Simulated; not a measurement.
# Ce4Cu4, PBE +U: a self-consistent calculation at fixed positions

Program: an electronic-structure code (development build), plane waves with its own PAW datasets. The cell matches entry 2310300 of the Crystallography Open Database, at 1.048 times its volume per atom.

## Input

Lengths are in Å, energies in eV and positions fractional. Keys for the starting density, mixing and convergence are left out.

```yaml
crystal:
  lattice:
    - [7.41578125, 0.0, 0.0]
    - [0.0, 4.36819991, 0.0]
    - [0.0, 0.0, 6.46087243]
  atoms:
    - { symbol: Ce, position: [0.167, 0.25, 0.1469] }
    - { symbol: Ce, position: [0.333, 0.75, 0.6469] }
    - { symbol: Ce, position: [0.667, 0.25, 0.3531] }
    - { symbol: Ce, position: [0.833, 0.75, 0.8531] }
    - { symbol: Cu, position: [0.0413, 0.25, 0.6034] }
    - { symbol: Cu, position: [0.4587, 0.75, 0.1034] }
    - { symbol: Cu, position: [0.5413, 0.25, 0.8966] }
    - { symbol: Cu, position: [0.9587, 0.75, 0.3966] }
kpoints:
  mp_grid: { grid: [3, 4, 3], shift: [0.0, 0.5, 0.5] }
magnetization:
  spin_polarized: true
scf:
  occupations: { method: fermi_dirac }
hamiltonian:
  pseudopotentials: { kind: paw }
  xc: pbe
  hubbard:
    projectors: all-electron-ortho-atomic
    sites:
      - { species: Ce, l: f, u_eff: 6.14 }
      - { species: Cu, l: d, u_eff: 5.32 }
basis:
  ecutwfc: 420
```

## Result

- Free energy: -52798.9180 eV per cell, -6599.8648 eV per atom (its zero depends on the PAW datasets)
- Energy extrapolated to zero smearing: -52798.7917 eV per cell
- Valence electrons: 124
- k-points at the start of the run: 18 (the crystal's symmetry wasn't imposed)
- Spin: collinear
- Total spin moment of the cell: about 4.9 μB

Electrons near each atom are the smooth valence density's integral over a sphere (radii in Å: Ce 1.40, Cu 1.40). The spheres may overlap, only waves up to 11 Å⁻¹ are summed, and the values aren't ionic charges. The spin moments are the program's own, from other spheres that don't overlap.

| Atom | Electrons | Spin moment, μB |
|---|---|---|
| Ce 1 | 9.28 | 1.05 |
| Ce 2 | 9.28 | 1.05 |
| Ce 3 | 9.28 | 1.05 |
| Ce 4 | 9.28 | 1.05 |
| Cu 5 | 18.51 | 0.00 |
| Cu 6 | 18.51 | 0.00 |
| Cu 7 | 18.51 | 0.00 |
| Cu 8 | 18.51 | 0.00 |

Long-wave Fourier components of the smooth valence density, as its integral over the cell times exp(-iG·r), in electrons:

| h k l | d, Å | Re | Im |
|---|---|---|---|
| 1 0 1 | 4.871 | -42.9 | 0.00 |
| 1 0 -1 | 4.871 | -42.9 | 0.00 |
| 2 0 0 | 3.708 | 42.8 | 0.00 |
| 0 1 1 | 3.619 | 19.2 | 0.00 |
| 0 1 -1 | 3.619 | -19.2 | 0.00 |
| 1 1 1 | 3.252 | 1.62 | 0.00 |
| 1 1 -1 | 3.252 | 1.62 | 0.00 |
| 1 -1 1 | 3.252 | -1.62 | 0.00 |
| 1 -1 -1 | 3.252 | -1.62 | 0.00 |
| 0 0 2 | 3.230 | 10.6 | 0.00 |
| 2 0 1 | 3.216 | 4.13 | 0.00 |
| 2 0 -1 | 3.216 | -4.13 | 0.00 |
| 1 0 2 | 2.962 | -29.2 | 0.00 |
| 1 0 -2 | 2.962 | 29.2 | 0.00 |

This state isn't known to be the ground state. An open f shell has many self-consistent states, and a run often ends in a higher one.
